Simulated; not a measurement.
# Sr3Sn2Al2, PBE: a self-consistent calculation at fixed positions

Program: an electronic-structure code (development build), plane waves with its own PAW datasets. The cell is a crystal's, with a point defect. It was generated, and needn't be a real material.

## Input

Lengths are in Å, energies in eV and positions fractional. Keys for the starting density, mixing and convergence are left out.

```yaml
crystal:
  lattice:
    - [-0.014695, -0.082299, 4.949437]
    - [4.49454, 0.01034, -0.013271]
    - [2.277538, 9.842607, -2.64611]
  atoms:
    - { symbol: Sr, position: [0.376418, 0.64842, 0.707813] }
    - { symbol: Sn, position: [0.636516, 0.375177, 0.28616] }
    - { symbol: Al, position: [0.449942, 0.045646, 0.858047] }
    - { symbol: Al, position: [0.586237, 0.928517, 0.160731] }
    - { symbol: Sr, position: [0.007025, 0.494604, 0.992054] }
    - { symbol: Sr, position: [0.176145, 0.851514, 0.343013] }
    - { symbol: Sn, position: [0.818398, 0.159831, 0.640464] }
kpoints:
  mp_grid: { grid: [4, 4, 2], shift: [0.5, 0.5, 0.0] }
magnetization:
  spin_polarized: false
scf:
  occupations: { method: fermi_dirac }
  lower_state_search: "off"
hamiltonian:
  pseudopotentials: { kind: paw }
  xc: pbe
basis:
  ecutwfc: 420
```

## Result

- Free energy: -23755.7964 eV per cell, -3393.6852 eV per atom (its zero depends on the PAW datasets)
- Energy extrapolated to zero smearing: -23755.6996 eV per cell
- Valence electrons: 64
- k-points at the start of the run: 16
- Spin: not polarised

Electrons near each atom are the smooth valence density's integral over a sphere (radii in Å: Sr 1.40, Sn 1.40, Al 1.40). The spheres may overlap, only waves up to 11 Å⁻¹ are summed, and the values aren't ionic charges.

| Atom | Electrons |
|---|---|
| Sr 1 | 8.24 |
| Sn 2 | 12.41 |
| Al 3 | 2.02 |
| Al 4 | 2.13 |
| Sr 5 | 8.00 |
| Sr 6 | 8.08 |
| Sn 7 | 12.16 |

Long-wave Fourier components of the smooth valence density, as its integral over the cell times exp(-iG·r), in electrons:

| h k l | d, Å | Re | Im |
|---|---|---|---|
| 0 0 1 | 9.792 | -6.62 | -1.16 |
| 0 0 2 | 4.896 | -15.2 | -2.35 |
| 1 0 -1 | 4.835 | 2.45 | -7.30 |
| 1 0 0 | 4.759 | -0.53 | 7.39 |
| 0 1 1 | 4.385 | -8.29 | 7.33 |
| 0 1 0 | 4.376 | -5.72 | -5.93 |
| 1 0 -2 | 4.008 | 5.10 | -1.18 |
| 1 0 1 | 3.881 | 3.93 | -0.30 |
| 0 1 2 | 3.710 | -5.74 | -2.15 |
| 0 1 -1 | 3.694 | -6.89 | -1.27 |
| 1 -1 -1 | 3.336 | 21.3 | 1.20 |
| 1 1 0 | 3.317 | 21.1 | -1.02 |
| 0 0 3 | 3.264 | 25.7 | 7.48 |
| 1 -1 -2 | 3.183 | -19.6 | 2.17 |

This state isn't known to be the ground state.
